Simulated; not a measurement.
# Pb4Cr2O10, PBE: a self-consistent calculation at fixed positions

Program: an electronic-structure code (development build), plane waves with its own PAW datasets. The cell matches entry 8103050 of the Crystallography Open Database, at 1.048 times its volume per atom.

## Input

Lengths are in Å, energies in eV and positions fractional. Keys for the starting density, mixing and convergence are left out.

```yaml
crystal:
  lattice:
    - [0.0, 5.794095, 0.0]
    - [7.143189, -2.897047, 0.0]
    - [3.100884, 0.0, -6.593006]
  atoms:
    - { symbol: Pb, position: [0.02039, 0.04078, 0.73307] }
    - { symbol: Pb, position: [0.97961, 0.95922, 0.26693] }
    - { symbol: Pb, position: [0.35691, 0.71382, 0.11279] }
    - { symbol: Pb, position: [0.64309, 0.28618, 0.88721] }
    - { symbol: Cr, position: [0.32999, 0.65998, 0.6595] }
    - { symbol: Cr, position: [0.67001, 0.34002, 0.3405] }
    - { symbol: O, position: [0.4074, 0.8148, 0.4072] }
    - { symbol: O, position: [0.5926, 0.1852, 0.5928] }
    - { symbol: O, position: [0.2043, 0.4086, 0.7042] }
    - { symbol: O, position: [0.7957, 0.5914, 0.2958] }
    - { symbol: O, position: [0.5842, 0.7034, 0.7728] }
    - { symbol: O, position: [0.8808, 0.2966, 0.2272] }
    - { symbol: O, position: [0.4158, 0.2966, 0.2272] }
    - { symbol: O, position: [0.1192, 0.7034, 0.7728] }
    - { symbol: O, position: [0.2474, 0.0, 0.0] }
    - { symbol: O, position: [0.7526, 0.0, 0.0] }
kpoints:
  mp_grid: { grid: [4, 3, 3], shift: [0.5, 0.5, 0.0] }
magnetization:
  spin_polarized: false
scf:
  occupations: { method: fermi_dirac, width: 0.0509 }
  lower_state_search: "off"
hamiltonian:
  pseudopotentials: { kind: paw }
  xc: pbe
basis:
  ecutwfc: 420
```

## Result

- Free energy: -60055.9609 eV per cell, -3753.4976 eV per atom (its zero depends on the PAW datasets)
- Energy extrapolated to zero smearing: -60055.9609 eV per cell
- Valence electrons: 144
- k-points at the start of the run: 18
- Spin: not polarised

Electrons near each atom are the smooth valence density's integral over a sphere (radii in Å: Pb 1.40, Cr 1.40, O 0.95). The spheres may overlap, only waves up to 11 Å⁻¹ are summed, and the values aren't ionic charges.

| Atom | Electrons |
|---|---|
| Pb 1 | 11.82 |
| Pb 2 | 11.82 |
| Pb 3 | 11.80 |
| Pb 4 | 11.80 |
| Cr 5 | 16.29 |
| Cr 6 | 16.29 |
| O 7 | 5.63 |
| O 8 | 5.63 |
| O 9 | 5.64 |
| O 10 | 5.64 |
| O 11 | 5.63 |
| O 12 | 5.63 |
| O 13 | 5.63 |
| O 14 | 5.63 |
| O 15 | 5.61 |
| O 16 | 5.61 |

Long-wave Fourier components of the smooth valence density, as its integral over the cell times exp(-iG·r), in electrons:

| h k l | d, Å | Re | Im |
|---|---|---|---|
| 0 0 1 | 6.593 | 3.99 | 0.00 |
| 0 1 0 | 6.464 | 3.99 | 0.00 |
| 0 1 1 | 6.090 | 3.27 | 0.00 |
| 1 0 0 | 5.287 | -10.6 | 0.00 |
| 1 -1 0 | 5.287 | -10.6 | 0.00 |
| 1 -1 -1 | 4.527 | 17.8 | 0.00 |
| 1 0 1 | 4.527 | 17.8 | 0.00 |
| 0 1 -1 | 3.866 | 16.8 | 0.00 |
| 1 0 -1 | 3.813 | -15.4 | 0.00 |
| 1 -1 1 | 3.813 | -15.4 | 0.00 |
| 0 1 2 | 3.627 | 26.5 | 0.00 |
| 1 1 1 | 3.611 | -9.71 | 0.00 |
| 1 -2 -1 | 3.611 | -9.71 | 0.00 |
| 0 2 1 | 3.562 | 28.3 | 0.00 |

This state isn't known to be the ground state.
